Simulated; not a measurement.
# Pd2Si2Th, PBE: a self-consistent calculation at fixed positions

Program: an electronic-structure code (development build), plane waves with its own PAW datasets. The cell is disordered. It was generated, and needn't be a real material.

## Input

Lengths are in Å, energies in eV and positions fractional. Keys for the starting density, mixing and convergence are left out.

```yaml
crystal:
  lattice:
    - [4.540015, 0.052978, 0.247895]
    - [0.285447, 5.06141, 0.394264]
    - [-0.699029, 0.27302, 4.209438]
  atoms:
    - { symbol: Pd, position: [0.792257, 0.759773, 0.660234] }
    - { symbol: Pd, position: [0.010028, 0.241826, 0.847334] }
    - { symbol: Si, position: [0.493523, 0.386621, 0.790958] }
    - { symbol: Si, position: [0.529254, 0.181567, 0.347027] }
    - { symbol: Th, position: [0.256459, 0.712602, 0.21333] }
kpoints:
  mp_grid: { grid: [4, 4, 4], shift: [0.5, 0.0, 0.5] }
magnetization:
  spin_polarized: false
scf:
  occupations: { method: fermi_dirac }
  lower_state_search: "off"
hamiltonian:
  pseudopotentials: { kind: paw }
  xc: pbe
basis:
  ecutwfc: 420
```

## Result

- Free energy: -28452.4881 eV per cell, -5690.4976 eV per atom (its zero depends on the PAW datasets)
- Energy extrapolated to zero smearing: -28452.4406 eV per cell
- Valence electrons: 56
- k-points at the start of the run: 32
- Spin: not polarised

Electrons near each atom are the smooth valence density's integral over a sphere (radii in Å: Pd 1.40, Si 1.40, Th 1.40). The spheres may overlap, only waves up to 11 Å⁻¹ are summed, and the values aren't ionic charges.

| Atom | Electrons |
|---|---|
| Pd 1 | 17.46 |
| Pd 2 | 17.43 |
| Si 3 | 3.94 |
| Si 4 | 3.54 |
| Th 5 | 8.66 |

Long-wave Fourier components of the smooth valence density, as its integral over the cell times exp(-iG·r), in electrons:

| h k l | d, Å | Re | Im |
|---|---|---|---|
| 0 1 0 | 5.022 | -0.99 | 3.47 |
| 1 0 0 | 4.503 | 13.6 | 6.57 |
| 0 0 1 | 4.209 | 1.32 | 17.8 |
| 1 1 0 | 3.508 | -6.71 | -5.25 |
| 0 1 1 | 3.474 | 3.16 | -12.0 |
| 1 0 -1 | 3.276 | 19.4 | -21.0 |
| 1 -1 0 | 3.216 | 9.61 | 9.09 |
| 0 1 -1 | 3.024 | -3.92 | -12.5 |
| 1 0 1 | 2.906 | -6.69 | 4.66 |
| 1 -1 -1 | 2.803 | 0.94 | -6.27 |
| 1 1 1 | 2.701 | 12.7 | -18.8 |
| 1 1 -1 | 2.689 | -0.20 | 2.70 |
| 0 2 0 | 2.511 | -21.9 | -0.73 |
| 1 -1 1 | 2.364 | -9.97 | 17.4 |

This state isn't known to be the ground state.
